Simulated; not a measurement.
# F4Sn, a composed functional: a self-consistent calculation at fixed positions

Program: an electronic-structure code (development build), plane waves with its own PAW datasets. The cell is a known structure type with other elements put in, at an estimated volume, with no exact symmetry. It was generated, and needn't be a real material.

## Input

Lengths are in Å, energies in eV and positions fractional. Keys for the starting density, mixing and convergence are left out.

```yaml
crystal:
  lattice:
    - [-2.9767417, 2.90555903, 2.99294699]
    - [2.89989413, -2.90170379, 2.91224519]
    - [3.00948295, 2.93444605, -2.98909176]
  atoms:
    - { symbol: F, position: [0.339789, 0.331685, 0.353276] }
    - { symbol: F, position: [0.645135, 0.007701, 0.984644] }
    - { symbol: F, position: [0.97745, 0.992864, 0.630885] }
    - { symbol: F, position: [0.009968, 0.644907, 0.996098] }
    - { symbol: Sn, position: [0.995353, 0.996549, 0.985206] }
kpoints:
  mp_grid: { grid: [4, 5, 4], shift: [0.0, 0.0, 0.0] }
magnetization:
  spin_polarized: false
scf:
  occupations: { method: fermi_dirac }
  lower_state_search: "off"
hamiltonian:
  pseudopotentials: { kind: paw }
  xc:
    exchange: { pbe: { weight: 1.0, kappa: 0.469, mu: 0.1067 } }
    correlation: { pbe: { weight: 1.0, beta: 0.0346 } }
basis:
  ecutwfc: 420
```

## Result

- Free energy: -9133.0876 eV per cell, -1826.6175 eV per atom (its zero depends on the PAW datasets)
- Energy extrapolated to zero smearing: -9133.0876 eV per cell
- Valence electrons: 42
- k-points at the start of the run: 42
- Spin: not polarised

Electrons near each atom are the smooth valence density's integral over a sphere (radii in Å: F 0.96, Sn 1.40). The spheres may overlap, only waves up to 11 Å⁻¹ are summed, and the values aren't ionic charges.

| Atom | Electrons |
|---|---|
| F 1 | 6.77 |
| F 2 | 6.74 |
| F 3 | 6.75 |
| F 4 | 6.74 |
| Sn 5 | 13.83 |

Long-wave Fourier components of the smooth valence density, as its integral over the cell times exp(-iG·r), in electrons:

| h k l | d, Å | Re | Im |
|---|---|---|---|
| 1 0 -1 | 4.231 | 15.4 | -0.48 |
| 0 0 1 | 4.176 | 14.2 | 1.26 |
| 1 0 0 | 4.155 | 15.0 | 0.44 |
| 0 1 -1 | 4.149 | 14.4 | -0.48 |
| 1 -1 0 | 4.130 | 14.0 | 0.42 |
| 0 1 0 | 4.123 | 15.3 | -0.31 |
| 1 -1 -1 | 2.954 | -5.16 | -0.04 |
| 1 1 -1 | 2.952 | -2.72 | -0.57 |
| 1 -1 1 | 2.920 | -6.97 | -0.14 |
| 1 0 -2 | 2.437 | 5.04 | 11.0 |
| 1 1 -2 | 2.430 | 5.68 | 13.3 |
| 2 0 -1 | 2.424 | 5.45 | -14.0 |
| 2 -1 -1 | 2.419 | 4.25 | -12.3 |
| 0 1 -2 | 2.411 | 4.54 | 9.85 |

This state isn't known to be the ground state.
